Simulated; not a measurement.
# Zr2Sr2Si2, r2SCAN: a self-consistent calculation at fixed positions

Program: an electronic-structure code (development build), plane waves with its own PAW datasets. The cell is a known structure type with other elements put in, at an estimated volume. It was generated, and needn't be a real material.

## Input

Lengths are in Å, energies in eV and positions fractional. Keys for the starting density, mixing and convergence are left out.

```yaml
crystal:
  lattice:
    - [4.157204, 0.0, 0.0]
    - [0.0, 4.157204, 0.0]
    - [0.0, 0.0, 7.399346]
  atoms:
    - { symbol: Zr, position: [0.0, 0.5, 0.666] }
    - { symbol: Zr, position: [0.5, 0.0, 0.334] }
    - { symbol: Sr, position: [0.0, 0.0, 0.0] }
    - { symbol: Sr, position: [0.5, 0.5, 0.0] }
    - { symbol: Si, position: [0.0, 0.5, 0.216] }
    - { symbol: Si, position: [0.5, 0.0, 0.784] }
kpoints:
  mp_grid: { grid: [4, 4, 3], shift: [0.0, 0.0, 0.5] }
magnetization:
  spin_polarized: false
scf:
  occupations: { method: gaussian, width: 0.0638 }
  lower_state_search: "off"
hamiltonian:
  pseudopotentials: { kind: paw }
  xc: r2scan
basis:
  ecutwfc: 500
```

## Result

- Free energy: -16771.9279 eV per cell, -2795.3213 eV per atom (its zero depends on the PAW datasets)
- Energy extrapolated to zero smearing: -16771.9182 eV per cell
- Valence electrons: 52
- k-points at the start of the run: 12
- Spin: not polarised

Electrons near each atom are the smooth valence density's integral over a sphere (radii in Å: Zr 1.40, Sr 1.40, Si 1.40). The spheres may overlap, only waves up to 11 Å⁻¹ are summed, and the values aren't ionic charges.

| Atom | Electrons |
|---|---|
| Zr 1 | 9.81 |
| Zr 2 | 9.81 |
| Sr 3 | 8.74 |
| Sr 4 | 8.74 |
| Si 5 | 3.59 |
| Si 6 | 3.59 |

Long-wave Fourier components of the smooth valence density, as its integral over the cell times exp(-iG·r), in electrons:

| h k l | d, Å | Re | Im |
|---|---|---|---|
| 0 0 1 | 7.399 | 8.08 | 0.00 |
| 0 0 2 | 3.700 | 1.26 | 0.00 |
| 0 1 1 | 3.624 | 0.00 | -8.83 |
| 0 1 -1 | 3.624 | 0.00 | 8.83 |
| 1 0 1 | 3.624 | 0.00 | 8.83 |
| 1 0 -1 | 3.624 | 0.00 | -8.83 |
| 1 1 0 | 2.940 | -4.40 | 0.00 |
| 1 -1 0 | 2.940 | -4.40 | 0.00 |
| 0 1 2 | 2.764 | 0.00 | 9.97 |
| 0 1 -2 | 2.764 | 0.00 | -9.97 |
| 1 0 2 | 2.764 | 0.00 | -9.97 |
| 1 0 -2 | 2.764 | 0.00 | 9.97 |
| 1 1 1 | 2.732 | 12.9 | 0.00 |
| 1 1 -1 | 2.732 | 12.9 | 0.00 |

This state isn't known to be the ground state.
